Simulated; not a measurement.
# BiO4, B3LYP: a self-consistent calculation at fixed positions

Program: an electronic-structure code (development build), plane waves with its own PAW datasets. The system is an isolated atom, molecule or cluster in a periodic box.

## Input

Lengths are in Å, energies in eV and positions fractional. Keys for the starting density, mixing and convergence are left out.

```yaml
crystal:
  lattice:
    - [10.67289, 0.0, 0.0]
    - [0.0, 10.67289, 0.0]
    - [0.0, 0.0, 10.67289]
  atoms:
    - { symbol: Bi, position: [0.5, 0.5, 0.5] }
    - { symbol: O, position: [0.5, 0.328363376, 0.403712382] }
    - { symbol: O, position: [0.328363376, 0.5, 0.403712382] }
    - { symbol: O, position: [0.5, 0.671636624, 0.403712382] }
    - { symbol: O, position: [0.671636624, 0.5, 0.403712382] }
kpoints:
  mp_grid: { grid: [1, 1, 1], shift: [0, 0, 0] }
magnetization:
  spin_polarized: true
scf:
  occupations: { method: gaussian, width: 0.0101 }
hamiltonian:
  pseudopotentials: { kind: paw }
  xc: b3lyp
basis:
  ecutwfc: 420
```

## Result

- Free energy: -14674.3751 eV per cell, -2934.8750 eV per atom (its zero depends on the PAW datasets)
- Valence electrons: 39
- Spin: collinear
- Total spin moment of the cell: about 5.0 μB

Electrons near each atom are the smooth valence density's integral over a sphere (radii in Å: Bi 1.40, O 0.95). The spheres may overlap, only waves up to 11 Å⁻¹ are summed, and the values aren't ionic charges. The spin moments are the program's own, from other spheres that don't overlap.

| Atom | Electrons | Spin moment, μB |
|---|---|---|
| Bi 1 | 12.98 | 0.02 |
| O 2 | 5.31 | 1.11 |
| O 3 | 5.31 | 1.11 |
| O 4 | 5.31 | 1.11 |
| O 5 | 5.31 | 1.11 |

Long-wave Fourier components of the smooth valence density, as its integral over the cell times exp(-iG·r), in electrons:

| h k l | d, Å | Re | Im |
|---|---|---|---|
| 0 0 1 | 10.673 | -33.2 | -13.8 |
| 0 1 0 | 10.673 | -31.1 | 0.00 |
| 1 0 0 | 10.673 | -31.1 | 0.00 |
| 0 1 1 | 7.547 | 26.8 | 9.78 |
| 0 1 -1 | 7.547 | 26.8 | -9.78 |
| 1 0 1 | 7.547 | 26.8 | 9.78 |
| 1 0 -1 | 7.547 | 26.8 | -9.78 |
| 1 1 0 | 7.547 | 23.7 | 0.00 |
| 1 -1 0 | 7.547 | 23.7 | 0.00 |
| 1 1 1 | 6.162 | -20.9 | -6.05 |
| 1 1 -1 | 6.162 | -20.9 | 6.05 |
| 1 -1 1 | 6.162 | -20.9 | -6.05 |
| 1 -1 -1 | 6.162 | -20.9 | 6.05 |
| 0 0 2 | 5.336 | 19.3 | 20.6 |

This state isn't known to be the ground state.
